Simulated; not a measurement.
# BrLuO4Bi2, PBE: a self-consistent calculation at fixed positions

Program: an electronic-structure code (development build), plane waves with its own PAW datasets. The cell is a known structure type with other elements put in, at an estimated volume. It was generated, and needn't be a real material.

## Input

Lengths are in Å, energies in eV and positions fractional. Keys for the starting density, mixing and convergence are left out.

```yaml
crystal:
  lattice:
    - [3.822184, 0.0, 0.0]
    - [0.0, 3.822184, 0.0]
    - [0.0, 0.0, 8.853646]
  atoms:
    - { symbol: Br, position: [0.0, 0.0, 0.5] }
    - { symbol: Lu, position: [0.0, 0.0, 0.0] }
    - { symbol: O, position: [0.5, 0.0, 0.848] }
    - { symbol: O, position: [0.0, 0.5, 0.848] }
    - { symbol: O, position: [0.5, 0.0, 0.152] }
    - { symbol: O, position: [0.0, 0.5, 0.152] }
    - { symbol: Bi, position: [0.5, 0.5, 0.7193] }
    - { symbol: Bi, position: [0.5, 0.5, 0.2807] }
kpoints:
  mp_grid: { grid: [5, 5, 2], shift: [0.0, 0.0, 0.5] }
magnetization:
  spin_polarized: false
scf:
  occupations: { method: fermi_dirac, width: 0.0103 }
  lower_state_search: "off"
hamiltonian:
  pseudopotentials: { kind: paw }
  xc: pbe
basis:
  ecutwfc: 420
```

## Result

- Free energy: -44583.8864 eV per cell, -5572.9858 eV per atom (its zero depends on the PAW datasets)
- Energy extrapolated to zero smearing: -44583.8864 eV per cell
- Valence electrons: 86
- k-points at the start of the run: 6
- Spin: not polarised

Electrons near each atom are the smooth valence density's integral over a sphere (radii in Å: Br 1.40, Lu 1.40, O 0.95, Bi 1.40). The spheres may overlap, only waves up to 11 Å⁻¹ are summed, and the values aren't ionic charges.

| Atom | Electrons |
|---|---|
| Br 1 | 6.12 |
| Lu 2 | 22.98 |
| O 3 | 5.72 |
| O 4 | 5.72 |
| O 5 | 5.72 |
| O 6 | 5.72 |
| Bi 7 | 12.79 |
| Bi 8 | 12.79 |

Long-wave Fourier components of the smooth valence density, as its integral over the cell times exp(-iG·r), in electrons:

| h k l | d, Å | Re | Im |
|---|---|---|---|
| 0 0 1 | 8.854 | 25.5 | 0.00 |
| 0 0 2 | 4.427 | -1.70 | 0.00 |
| 0 1 0 | 3.822 | 4.18 | 0.00 |
| 1 0 0 | 3.822 | 4.18 | 0.00 |
| 0 1 1 | 3.509 | 18.6 | 0.00 |
| 0 1 -1 | 3.509 | 18.6 | 0.00 |
| 1 0 1 | 3.509 | 18.6 | 0.00 |
| 1 0 -1 | 3.509 | 18.6 | 0.00 |
| 0 0 3 | 2.951 | 5.51 | 0.00 |
| 0 1 2 | 2.893 | 33.5 | 0.00 |
| 0 1 -2 | 2.893 | 33.5 | 0.00 |
| 1 0 2 | 2.893 | 33.5 | 0.00 |
| 1 0 -2 | 2.893 | 33.5 | 0.00 |
| 1 1 0 | 2.703 | 15.6 | 0.00 |

This state isn't known to be the ground state.
